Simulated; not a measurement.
# Sn2Zn8Te6, a composed functional: a self-consistent calculation at fixed positions

Program: an electronic-structure code (development build), plane waves with its own PAW datasets. The cell is a known structure type with other elements put in, at an estimated volume. It was generated, and needn't be a real material.

## Input

Lengths are in Å, energies in eV and positions fractional. Keys for the starting density, mixing and convergence are left out.

```yaml
crystal:
  lattice:
    - [0.0, 7.978658, 0.0]
    - [7.978658, 0.0, 0.0]
    - [3.989329, 3.989329, -5.892793]
  atoms:
    - { symbol: Sn, position: [0.0, 0.0, 0.0] }
    - { symbol: Sn, position: [0.5, 0.5, 0.0] }
    - { symbol: Zn, position: [0.7818, 0.2818, 0.728] }
    - { symbol: Zn, position: [0.2818, 0.4902, 0.728] }
    - { symbol: Zn, position: [0.4902, 0.9902, 0.728] }
    - { symbol: Zn, position: [0.9902, 0.7818, 0.728] }
    - { symbol: Zn, position: [0.7182, 0.5098, 0.272] }
    - { symbol: Zn, position: [0.2182, 0.7182, 0.272] }
    - { symbol: Zn, position: [0.0098, 0.2182, 0.272] }
    - { symbol: Zn, position: [0.5098, 0.0098, 0.272] }
    - { symbol: Te, position: [0.834, 0.334, 0.0] }
    - { symbol: Te, position: [0.334, 0.166, 0.0] }
    - { symbol: Te, position: [0.166, 0.666, 0.0] }
    - { symbol: Te, position: [0.666, 0.834, 0.0] }
    - { symbol: Te, position: [0.25, 0.25, 0.5] }
    - { symbol: Te, position: [0.75, 0.75, 0.5] }
kpoints:
  mp_grid: { grid: [3, 3, 3], shift: [0.0, 0.0, 0.0] }
magnetization:
  spin_polarized: false
scf:
  occupations: { method: methfessel_paxton, width: 0.2953 }
  lower_state_search: "off"
hamiltonian:
  pseudopotentials: { kind: paw }
  xc: { exchange: r2scan, correlation: pbesol }
basis:
  ecutwfc: 500
```

## Result

- Free energy: -80761.6875 eV per cell, -5047.6055 eV per atom (its zero depends on the PAW datasets)
- Energy extrapolated to zero smearing: -80761.6989 eV per cell
- Valence electrons: 220
- k-points at the start of the run: 6
- Spin: not polarised

Electrons near each atom are the smooth valence density's integral over a sphere (radii in Å: Sn 1.40, Zn 1.40, Te 1.40). The spheres may overlap, only waves up to 11 Å⁻¹ are summed, and the values aren't ionic charges.

| Atom | Electrons |
|---|---|
| Sn 1 | 12.19 |
| Sn 2 | 12.19 |
| Zn 3 | 11.02 |
| Zn 4 | 11.02 |
| Zn 5 | 11.02 |
| Zn 6 | 11.02 |
| Zn 7 | 11.02 |
| Zn 8 | 11.02 |
| Zn 9 | 11.02 |
| Zn 10 | 11.02 |
| Te 11 | 14.24 |
| Te 12 | 14.24 |
| Te 13 | 14.24 |
| Te 14 | 14.24 |
| Te 15 | 14.08 |
| Te 16 | 14.08 |

Long-wave Fourier components of the smooth valence density, as its integral over the cell times exp(-iG·r), in electrons:

| h k l | d, Å | Re | Im |
|---|---|---|---|
| 0 0 1 | 5.893 | 38.7 | 0.00 |
| 1 1 1 | 5.642 | 4.99 | 0.00 |
| 1 -1 0 | 5.642 | 4.99 | 0.00 |
| 1 1 0 | 4.075 | -11.1 | 0.00 |
| 1 1 2 | 4.075 | -11.1 | 0.00 |
| 1 -1 1 | 4.075 | -11.1 | 0.00 |
| 1 -1 -1 | 4.075 | -11.1 | 0.00 |
| 0 2 1 | 3.989 | 0.46 | 0.00 |
| 2 0 1 | 3.989 | 0.46 | 0.00 |
| 1 2 1 | 3.415 | 4.81 | 0.00 |
| 1 2 2 | 3.415 | 4.81 | 0.00 |
| 1 -2 0 | 3.415 | -4.81 | 0.00 |
| 1 -2 -1 | 3.415 | -4.81 | 0.00 |
| 2 1 1 | 3.415 | -4.81 | 0.00 |

This state isn't known to be the ground state.
